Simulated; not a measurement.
# V4O6, BLYP +U: a self-consistent calculation at fixed positions

Program: an electronic-structure code (development build), plane waves with its own PAW datasets. The cell is strained, with displaced atoms. It was generated, and needn't be a real material.

## Input

Lengths are in Å, energies in eV and positions fractional. Keys for the starting density, mixing and convergence are left out.

```yaml
crystal:
  lattice:
    - [5.63869549, -0.01740543, -0.00607845]
    - [3.31460919, 4.48511972, -0.00073048]
    - [3.31888751, 1.66105223, 4.17511726]
  atoms:
    - { symbol: V, position: [0.09245711, 0.09046971, 0.10610851] }
    - { symbol: V, position: [0.39531964, 0.38890579, 0.41460946] }
    - { symbol: V, position: [0.89135884, 0.90949053, 0.88945821] }
    - { symbol: V, position: [0.6019351, 0.60666145, 0.59247675] }
    - { symbol: O, position: [0.71837443, 0.80283122, 0.23642285] }
    - { symbol: O, position: [0.25396593, 0.68925223, 0.80288333] }
    - { symbol: O, position: [0.80720124, 0.24747522, 0.70791583] }
    - { symbol: O, position: [0.30471416, 0.19499338, 0.7504617] }
    - { symbol: O, position: [0.75191721, 0.30402435, 0.19467773] }
    - { symbol: O, position: [0.19695666, 0.76526384, 0.2998472] }
kpoints:
  mp_grid: { grid: [4, 4, 4], shift: [0.5, 0.0, 0.5] }
magnetization:
  spin_polarized: true
scf:
  occupations: { method: fermi_dirac, width: 0.02 }
hamiltonian:
  pseudopotentials: { kind: paw }
  xc: blyp
  hubbard:
    projectors: all-electron-ortho-atomic
    sites: [{ species: V, l: d, u_eff: 1.17 }]
    double_counting: amf
basis:
  ecutwfc: 420
```

## Result

- Free energy: -15072.4137 eV per cell, -1507.2414 eV per atom (its zero depends on the PAW datasets)
- Energy extrapolated to zero smearing: -15072.4104 eV per cell
- Valence electrons: 88
- k-points at the start of the run: 32
- Spin: collinear
- Total spin moment of the cell: about -0.4 μB

Electrons near each atom are the smooth valence density's integral over a sphere (radii in Å: V 1.40, O 0.95). The spheres may overlap, only waves up to 11 Å⁻¹ are summed, and the values aren't ionic charges. The spin moments are the program's own, from other spheres that don't overlap.

| Atom | Electrons | Spin moment, μB |
|---|---|---|
| V 1 | 17.58 | -0.31 |
| V 2 | 16.72 | -0.47 |
| V 3 | 17.33 | 0.25 |
| V 4 | 16.73 | 0.39 |
| O 5 | 6.48 | -0.02 |
| O 6 | 6.29 | -0.03 |
| O 7 | 6.52 | -0.02 |
| O 8 | 6.51 | 0.02 |
| O 9 | 6.37 | 0.02 |
| O 10 | 6.52 | 0.02 |

Long-wave Fourier components of the smooth valence density, as its integral over the cell times exp(-iG·r), in electrons:

| h k l | d, Å | Re | Im |
|---|---|---|---|
| 1 1 1 | 4.779 | 0.35 | -0.41 |
| 1 0 0 | 4.218 | 0.86 | 0.84 |
| 0 0 1 | 4.178 | -0.45 | 0.70 |
| 0 1 0 | 4.173 | 1.72 | -0.29 |
| 1 0 1 | 3.747 | 20.7 | 0.18 |
| 1 1 0 | 3.741 | 20.5 | 0.61 |
| 0 1 1 | 3.725 | 21.2 | -0.39 |
| 2 1 1 | 2.796 | -33.5 | -0.11 |
| 1 1 2 | 2.766 | -32.9 | 0.09 |
| 1 2 1 | 2.761 | -32.7 | -2.07 |
| 1 0 -1 | 2.534 | 20.8 | 2.16 |
| 1 -1 0 | 2.533 | 21.4 | 0.23 |
| 0 1 -1 | 2.521 | 20.4 | 0.80 |
| 2 1 2 | 2.407 | -0.04 | -1.82 |

This state isn't known to be the ground state.
